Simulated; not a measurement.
# CuI2N2, PBE: a self-consistent calculation at fixed positions

Program: an electronic-structure code (development build), plane waves with its own PAW datasets. The cell is a known structure type with other elements put in, then strained and with its atoms displaced. It was generated, and needn't be a real material.

## Input

Lengths are in Å, energies in eV and positions fractional. Keys for the starting density, mixing and convergence are left out.

```yaml
crystal:
  lattice:
    - [-0.030651, 4.097933, 0.022717]
    - [3.955627, -0.030651, -0.055431]
    - [2.060389, 1.993519, -7.06956]
  atoms:
    - { symbol: Cu, position: [0.022418, 0.053971, 0.978256] }
    - { symbol: I, position: [0.367482, 0.352832, 0.315917] }
    - { symbol: I, position: [0.660388, 0.661366, 0.67772] }
    - { symbol: "N", position: [0.153554, 0.1236, 0.727178] }
    - { symbol: "N", position: [0.814372, 0.871396, 0.31719] }
kpoints:
  mp_grid: { grid: [5, 5, 3], shift: [0.5, 0.5, 0.5] }
magnetization:
  spin_polarized: false
scf:
  occupations: { method: gaussian, width: 0.1325 }
  lower_state_search: "off"
hamiltonian:
  pseudopotentials: { kind: paw }
  xc: pbe
basis:
  ecutwfc: 420
```

## Result

- Free energy: -22410.0062 eV per cell, -4482.0012 eV per atom (its zero depends on the PAW datasets)
- Energy extrapolated to zero smearing: -22409.9881 eV per cell
- Valence electrons: 63
- k-points at the start of the run: 38
- Spin: not polarised

Electrons near each atom are the smooth valence density's integral over a sphere (radii in Å: Cu 1.40, I 1.40, N 1.02). The spheres may overlap, only waves up to 11 Å⁻¹ are summed, and the values aren't ionic charges.

| Atom | Electrons |
|---|---|
| Cu 1 | 18.48 |
| I 2 | 14.83 |
| I 3 | 14.80 |
| N 4 | 4.44 |
| N 5 | 4.28 |

Long-wave Fourier components of the smooth valence density, as its integral over the cell times exp(-iG·r), in electrons:

| h k l | d, Å | Re | Im |
|---|---|---|---|
| 0 0 1 | 7.051 | 2.41 | 2.56 |
| 1 0 0 | 3.946 | 4.94 | -0.67 |
| 1 0 1 | 3.923 | 10.2 | 0.57 |
| 0 1 1 | 3.835 | 7.09 | -3.25 |
| 0 1 0 | 3.780 | 6.86 | -4.63 |
| 0 0 2 | 3.525 | -5.80 | 5.29 |
| 1 0 -1 | 3.106 | 27.7 | -7.79 |
| 1 0 2 | 3.072 | 29.1 | 2.06 |
| 0 1 2 | 3.068 | 28.6 | 0.69 |
| 0 1 -1 | 2.985 | 26.8 | -8.80 |
| 1 -1 0 | 2.867 | 39.2 | 2.46 |
| 1 1 1 | 2.824 | 38.3 | -6.99 |
| 1 -1 -1 | 2.682 | 3.91 | 0.57 |
| 1 1 2 | 2.633 | 2.51 | -1.67 |

This state isn't known to be the ground state.
